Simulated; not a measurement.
# Ag4HgS4, r2SCAN: a self-consistent calculation at fixed positions

Program: an electronic-structure code (development build), plane waves with its own PAW datasets. The cell is a crystal's, with a point defect. It was generated, and needn't be a real material.

## Input

Lengths are in Å, energies in eV and positions fractional. Keys for the starting density, mixing and convergence are left out.

```yaml
crystal:
  lattice:
    - [4.006803, 0.07258, 0.034359]
    - [0.143834, 8.199097, -0.046117]
    - [-1.868198, -0.071044, 6.239947]
  atoms:
    - { symbol: Ag, position: [0.605615, 0.139223, 0.389286] }
    - { symbol: Ag, position: [0.341276, 0.661112, 0.072576] }
    - { symbol: Ag, position: [0.382483, 0.854758, 0.586799] }
    - { symbol: Ag, position: [0.635541, 0.349475, 0.91204] }
    - { symbol: Hg, position: [0.986981, 0.992919, 0.014125] }
    - { symbol: S, position: [0.216237, 0.37224, 0.24274] }
    - { symbol: S, position: [0.771499, 0.858971, 0.265538] }
    - { symbol: S, position: [0.811698, 0.614869, 0.765127] }
    - { symbol: S, position: [0.175298, 0.126079, 0.729134] }
kpoints:
  mp_grid: { grid: [5, 3, 3], shift: [0.0, 0.5, 0.0] }
magnetization:
  spin_polarized: false
scf:
  occupations: { method: gaussian, width: 0.1302 }
  lower_state_search: "off"
hamiltonian:
  pseudopotentials: { kind: paw }
  xc: r2scan
basis:
  ecutwfc: 500
```

## Result

- Free energy: -47865.8172 eV per cell, -5318.4241 eV per atom (its zero depends on the PAW datasets)
- Energy extrapolated to zero smearing: -47865.7849 eV per cell
- Valence electrons: 120
- k-points at the start of the run: 23
- Spin: not polarised

Electrons near each atom are the smooth valence density's integral over a sphere (radii in Å: Ag 1.40, Hg 1.40, S 1.32). The spheres may overlap, only waves up to 11 Å⁻¹ are summed, and the values aren't ionic charges.

| Atom | Electrons |
|---|---|
| Ag 1 | 17.99 |
| Ag 2 | 17.97 |
| Ag 3 | 17.92 |
| Ag 4 | 17.88 |
| Hg 5 | 18.62 |
| S 6 | 5.09 |
| S 7 | 5.37 |
| S 8 | 5.12 |
| S 9 | 5.24 |

Long-wave Fourier components of the smooth valence density, as its integral over the cell times exp(-iG·r), in electrons:

| h k l | d, Å | Re | Im |
|---|---|---|---|
| 0 1 0 | 8.195 | 20.3 | 1.92 |
| 0 0 1 | 6.255 | 19.3 | -2.21 |
| 0 1 -1 | 5.001 | -15.5 | 4.78 |
| 0 1 1 | 4.944 | -17.9 | -3.39 |
| 0 2 0 | 4.097 | -3.01 | 1.84 |
| 1 0 0 | 3.847 | -20.8 | -0.74 |
| 1 0 -1 | 3.780 | 17.4 | 0.63 |
| 1 1 0 | 3.525 | 33.4 | 2.43 |
| 1 1 -1 | 3.482 | 13.3 | 2.12 |
| 0 2 -1 | 3.446 | 24.6 | 0.15 |
| 1 -1 0 | 3.442 | -13.7 | -0.65 |
| 0 2 1 | 3.409 | -5.91 | 0.22 |
| 1 -1 -1 | 3.384 | 9.65 | -0.64 |
| 0 0 2 | 3.128 | 23.9 | 0.40 |

This state isn't known to be the ground state.
